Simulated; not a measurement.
# KClO4, r2SCAN: a self-consistent calculation at fixed positions

Program: an electronic-structure code (development build), plane waves with its own PAW datasets. The cell is a known structure type with other elements put in, at an estimated volume. It was generated, and needn't be a real material.

## Input

Lengths are in Å, energies in eV and positions fractional. Keys for the starting density, mixing and convergence are left out.

```yaml
crystal:
  lattice:
    - [0.0, 3.893882, 3.893882]
    - [3.893882, 0.0, 3.893882]
    - [3.893882, 3.893882, 0.0]
  atoms:
    - { symbol: K, position: [0.5, 0.5, 0.5] }
    - { symbol: Cl, position: [0.0, 0.0, 0.0] }
    - { symbol: O, position: [0.127, 0.127, 0.127] }
    - { symbol: O, position: [0.619, 0.127, 0.127] }
    - { symbol: O, position: [0.127, 0.127, 0.619] }
    - { symbol: O, position: [0.127, 0.619, 0.127] }
kpoints:
  mp_grid: { grid: [4, 4, 4], shift: [0.0, 0.0, 0.0] }
magnetization:
  spin_polarized: false
scf:
  occupations: { method: cold, width: 0.1212 }
  lower_state_search: "off"
hamiltonian:
  pseudopotentials: { kind: paw }
  xc: r2scan
total_charge: -1
basis:
  ecutwfc: 500
```

## Result

- Free energy: -4887.2022 eV per cell, -814.5337 eV per atom (its zero depends on the PAW datasets)
- Energy extrapolated to zero smearing: -4887.2022 eV per cell
- Valence electrons: 41
- k-points at the start of the run: 8
- Spin: not polarised

Electrons near each atom are the smooth valence density's integral over a sphere (radii in Å: K 1.40, Cl 1.28, O 0.95). The spheres may overlap, only waves up to 11 Å⁻¹ are summed, and the values aren't ionic charges.

| Atom | Electrons |
|---|---|
| K 1 | 7.79 |
| Cl 2 | 7.40 |
| O 3 | 5.59 |
| O 4 | 5.59 |
| O 5 | 5.59 |
| O 6 | 5.59 |

Long-wave Fourier components of the smooth valence density, as its integral over the cell times exp(-iG·r), in electrons:

| h k l | d, Å | Re | Im |
|---|---|---|---|
| 0 1 0 | 4.496 | 5.42 | -7.94 |
| 1 0 0 | 4.496 | 5.42 | -7.94 |
| 0 0 1 | 4.496 | 5.42 | -7.94 |
| 1 1 1 | 4.496 | 5.42 | 7.94 |
| 1 1 0 | 3.894 | 9.80 | 0.00 |
| 0 1 1 | 3.894 | 9.80 | 0.00 |
| 1 0 1 | 3.894 | 9.80 | 0.00 |
| 0 1 -1 | 2.753 | 7.15 | 0.00 |
| 1 0 -1 | 2.753 | 7.15 | 0.00 |
| 1 2 1 | 2.753 | 7.15 | 0.00 |
| 1 -1 0 | 2.753 | 7.15 | 0.00 |
| 2 1 1 | 2.753 | 7.15 | 0.00 |
| 1 1 2 | 2.753 | 7.15 | 0.00 |
| 0 2 1 | 2.348 | -7.05 | -5.15 |

This state isn't known to be the ground state.
